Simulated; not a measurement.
# P2Au2Ca2Zn2C2O6, a composed functional: a self-consistent calculation at fixed positions

Program: an electronic-structure code (development build), plane waves with its own PAW datasets. The cell is a stack of two films. It was generated, and needn't be a real material.

## Input

Lengths are in Å, energies in eV and positions fractional. Keys for the starting density, mixing and convergence are left out.

```yaml
crystal:
  lattice:
    - [4.96553, -0.090823, 0.033676]
    - [-2.086573, 4.021128, 0.05751]
    - [0.08211, 0.217491, 11.972508]
  atoms:
    - { symbol: P, position: [0.245977, 0.624276, 0.441473] }
    - { symbol: P, position: [0.595153, 0.316767, 0.190265] }
    - { symbol: Au, position: [0.207718, 0.601462, 0.198807] }
    - { symbol: Au, position: [0.568475, 0.290409, 0.447198] }
    - { symbol: Ca, position: [0.919175, 0.93861, 0.065334] }
    - { symbol: Ca, position: [0.910352, 0.945414, 0.329031] }
    - { symbol: Zn, position: [0.840415, 0.468233, 0.626072] }
    - { symbol: Zn, position: [0.496163, 0.805103, 0.814146] }
    - { symbol: C, position: [0.723705, 0.408414, 0.921125] }
    - { symbol: C, position: [0.128354, 0.116215, 0.716154] }
    - { symbol: O, position: [0.763821, 0.702399, 0.924346] }
    - { symbol: O, position: [0.660985, 0.727723, 0.62763] }
    - { symbol: O, position: [0.692868, 0.264064, 0.79856] }
    - { symbol: O, position: [0.148111, 0.860168, 0.718631] }
    - { symbol: O, position: [0.104936, 0.236579, 0.600387] }
    - { symbol: O, position: [0.244466, 0.325286, 0.83723] }
kpoints:
  mp_grid: { grid: [4, 5, 2], shift: [0.0, 0.5, 0.0] }
magnetization:
  spin_polarized: false
scf:
  occupations: { method: fermi_dirac }
  lower_state_search: "off"
hamiltonian:
  pseudopotentials: { kind: paw }
  xc: { exchange: rpbe, correlation: pbe }
basis:
  ecutwfc: 420
```

## Result

- Free energy: -42046.5345 eV per cell, -2627.9084 eV per atom (its zero depends on the PAW datasets)
- Energy extrapolated to zero smearing: -42046.4119 eV per cell
- Valence electrons: 136
- k-points at the start of the run: 22
- Spin: not polarised

Electrons near each atom are the smooth valence density's integral over a sphere (radii in Å: P 1.39, Au 1.40, Ca 1.40, Zn 1.40, C 1.06, O 0.95). The spheres may overlap, only waves up to 11 Å⁻¹ are summed, and the values aren't ionic charges.

| Atom | Electrons |
|---|---|
| P 1 | 4.21 |
| P 2 | 4.29 |
| Au 3 | 17.83 |
| Au 4 | 17.82 |
| Ca 5 | 8.68 |
| Ca 6 | 8.49 |
| Zn 7 | 11.91 |
| Zn 8 | 11.77 |
| C 9 | 4.45 |
| C 10 | 4.80 |
| O 11 | 6.06 |
| O 12 | 5.52 |
| O 13 | 5.69 |
| O 14 | 6.07 |
| O 15 | 5.62 |
| O 16 | 5.56 |

Long-wave Fourier components of the smooth valence density, as its integral over the cell times exp(-iG·r), in electrons:

| h k l | d, Å | Re | Im |
|---|---|---|---|
| 0 0 1 | 11.966 | -11.1 | 9.84 |
| 0 0 2 | 5.983 | -15.4 | -0.78 |
| 1 0 0 | 4.364 | 0.34 | 8.89 |
| 1 0 1 | 4.139 | -5.64 | -11.1 |
| 1 0 -1 | 4.062 | 16.2 | 1.38 |
| 1 -1 0 | 4.059 | 0.07 | -5.26 |
| 0 0 3 | 3.989 | -14.6 | -0.86 |
| 0 1 0 | 3.980 | -13.2 | 1.72 |
| 1 -1 -1 | 3.856 | 0.93 | 10.7 |
| 1 -1 1 | 3.832 | 7.90 | 18.6 |
| 0 1 1 | 3.819 | 8.41 | 20.3 |
| 0 1 -1 | 3.736 | 3.55 | 15.1 |
| 1 0 2 | 3.576 | -11.9 | -3.51 |
| 1 0 -2 | 3.478 | 1.08 | 41.6 |

This state isn't known to be the ground state.
